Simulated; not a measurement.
# BaAs2Pt2O8, r2SCAN: a self-consistent calculation at fixed positions

Program: an electronic-structure code (development build), plane waves with its own PAW datasets. The cell is a known structure type with other elements put in, at an estimated volume. It was generated, and needn't be a real material.

## Input

Lengths are in Å, energies in eV and positions fractional. Keys for the starting density, mixing and convergence are left out.

```yaml
crystal:
  lattice:
    - [5.058926, 0.0, 0.0]
    - [-2.529463, 4.381163, 0.0]
    - [-2.529463, 1.460388, 8.051315]
  atoms:
    - { symbol: Ba, position: [0.0, 0.0, 0.0] }
    - { symbol: As, position: [0.427, 0.573, 0.281] }
    - { symbol: As, position: [0.573, 0.427, 0.719] }
    - { symbol: Pt, position: [0.167, 0.833, 0.501] }
    - { symbol: Pt, position: [0.833, 0.167, 0.499] }
    - { symbol: O, position: [0.355, 0.645, 0.065] }
    - { symbol: O, position: [0.645, 0.355, 0.935] }
    - { symbol: O, position: [0.441, 0.215, 0.339] }
    - { symbol: O, position: [0.785, 0.887, 0.339] }
    - { symbol: O, position: [0.113, 0.559, 0.339] }
    - { symbol: O, position: [0.559, 0.785, 0.661] }
    - { symbol: O, position: [0.215, 0.113, 0.661] }
    - { symbol: O, position: [0.887, 0.441, 0.661] }
kpoints:
  mp_grid: { grid: [4, 4, 3], shift: [0.5, 0.5, 0.0] }
magnetization:
  spin_polarized: false
scf:
  occupations: { method: fermi_dirac }
  lower_state_search: "off"
hamiltonian:
  pseudopotentials: { kind: paw }
  xc: r2scan
basis:
  ecutwfc: 500
```

## Result

- Free energy: -45307.9352 eV per cell, -3485.2258 eV per atom (its zero depends on the PAW datasets)
- Energy extrapolated to zero smearing: -45307.8285 eV per cell
- Valence electrons: 124
- k-points at the start of the run: 24
- Spin: not polarised

Electrons near each atom are the smooth valence density's integral over a sphere (radii in Å: Ba 1.40, As 1.40, Pt 1.40, O 0.95). The spheres may overlap, only waves up to 11 Å⁻¹ are summed, and the values aren't ionic charges.

| Atom | Electrons |
|---|---|
| Ba 1 | 7.27 |
| As 2 | 16.01 |
| As 3 | 16.01 |
| Pt 4 | 17.17 |
| Pt 5 | 17.17 |
| O 6 | 5.70 |
| O 7 | 5.70 |
| O 8 | 5.77 |
| O 9 | 5.77 |
| O 10 | 5.77 |
| O 11 | 5.77 |
| O 12 | 5.77 |
| O 13 | 5.77 |

Long-wave Fourier components of the smooth valence density, as its integral over the cell times exp(-iG·r), in electrons:

| h k l | d, Å | Re | Im |
|---|---|---|---|
| 0 0 1 | 8.051 | -37.8 | 0.00 |
| 0 1 0 | 4.311 | -7.88 | 0.00 |
| 1 -1 -1 | 4.311 | -7.88 | 0.00 |
| 1 0 0 | 4.311 | -7.88 | 0.00 |
| 0 1 1 | 4.119 | 3.18 | 0.00 |
| 1 0 -1 | 4.119 | 3.18 | 0.00 |
| 1 -1 0 | 4.119 | 3.18 | 0.00 |
| 0 0 2 | 4.026 | 4.42 | 0.00 |
| 0 1 -1 | 3.546 | -22.6 | 0.00 |
| 1 0 1 | 3.546 | -22.6 | 0.00 |
| 1 -1 -2 | 3.546 | -22.6 | 0.00 |
| 0 1 2 | 3.245 | 30.2 | 0.00 |
| 1 -1 1 | 3.245 | 30.2 | 0.00 |
| 1 0 -2 | 3.245 | 30.2 | 0.00 |

This state isn't known to be the ground state.
